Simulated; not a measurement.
# BaCaMo4O8, a composed functional: a self-consistent calculation at fixed positions

Program: an electronic-structure code (development build), plane waves with its own PAW datasets. The cell is a known structure type with other elements put in, then strained and with its atoms displaced. It was generated, and needn't be a real material.

## Input

Lengths are in Å, energies in eV and positions fractional. Keys for the starting density, mixing and convergence are left out.

```yaml
crystal:
  lattice:
    - [5.71194, -0.104744, -0.06629]
    - [-2.946681, 4.961802, 0.184308]
    - [-0.094439, 0.248668, 8.026324]
  atoms:
    - { symbol: Ba, position: [0.997513, 0.002566, 0.996575] }
    - { symbol: Ca, position: [0.999785, 0.995958, 0.498682] }
    - { symbol: Mo, position: [0.330193, 0.667204, 0.235992] }
    - { symbol: Mo, position: [0.334823, 0.666321, 0.76601] }
    - { symbol: Mo, position: [0.668937, 0.328832, 0.761775] }
    - { symbol: Mo, position: [0.662278, 0.332311, 0.241094] }
    - { symbol: O, position: [0.326581, 0.664626, 0.996203] }
    - { symbol: O, position: [0.663702, 0.327451, 0.998018] }
    - { symbol: O, position: [0.328107, 0.995202, 0.308919] }
    - { symbol: O, position: [0.997643, 0.327005, 0.307932] }
    - { symbol: O, position: [0.667595, 0.670876, 0.312954] }
    - { symbol: O, position: [0.001535, 0.672029, 0.686556] }
    - { symbol: O, position: [0.663709, 0.004094, 0.692333] }
    - { symbol: O, position: [0.328892, 0.327929, 0.690499] }
kpoints:
  mp_grid: { grid: [4, 4, 3], shift: [0.5, 0.5, 0.5] }
magnetization:
  spin_polarized: false
scf:
  occupations: { method: fermi_dirac }
  lower_state_search: "off"
hamiltonian:
  pseudopotentials: { kind: paw }
  xc: { exchange: r2scan, correlation: pbe }
basis:
  ecutwfc: 500
```

## Result

- Free energy: -32204.7220 eV per cell, -2300.3373 eV per atom (its zero depends on the PAW datasets)
- Energy extrapolated to zero smearing: -32204.5576 eV per cell
- Valence electrons: 124
- k-points at the start of the run: 24
- Spin: not polarised

Electrons near each atom are the smooth valence density's integral over a sphere (radii in Å: Ba 1.40, Ca 1.40, Mo 1.40, O 0.95). The spheres may overlap, only waves up to 11 Å⁻¹ are summed, and the values aren't ionic charges.

| Atom | Electrons |
|---|---|
| Ba 1 | 7.31 |
| Ca 2 | 8.44 |
| Mo 3 | 13.10 |
| Mo 4 | 13.21 |
| Mo 5 | 13.15 |
| Mo 6 | 13.05 |
| O 7 | 5.79 |
| O 8 | 5.75 |
| O 9 | 5.76 |
| O 10 | 5.77 |
| O 11 | 5.72 |
| O 12 | 5.76 |
| O 13 | 5.77 |
| O 14 | 5.71 |

Long-wave Fourier components of the smooth valence density, as its integral over the cell times exp(-iG·r), in electrons:

| h k l | d, Å | Re | Im |
|---|---|---|---|
| 0 0 1 | 8.013 | 2.15 | 0.27 |
| 1 -1 0 | 5.011 | -13.7 | -0.02 |
| 0 1 0 | 4.900 | -12.1 | -0.24 |
| 1 0 0 | 4.857 | -12.8 | -0.36 |
| 1 -1 -1 | 4.348 | -8.66 | 1.45 |
| 0 1 1 | 4.299 | -8.09 | 0.00 |
| 1 0 1 | 4.176 | -8.69 | -0.69 |
| 1 -1 1 | 4.156 | -9.17 | 0.61 |
| 1 0 -1 | 4.132 | -8.40 | -0.47 |
| 0 1 -1 | 4.071 | -8.81 | -0.30 |
| 0 0 2 | 4.007 | -38.6 | 1.24 |
| 1 -1 -2 | 3.209 | 21.8 | -0.36 |
| 0 1 2 | 3.199 | 20.2 | 0.52 |
| 1 0 2 | 3.109 | 20.1 | -0.28 |

This state isn't known to be the ground state.
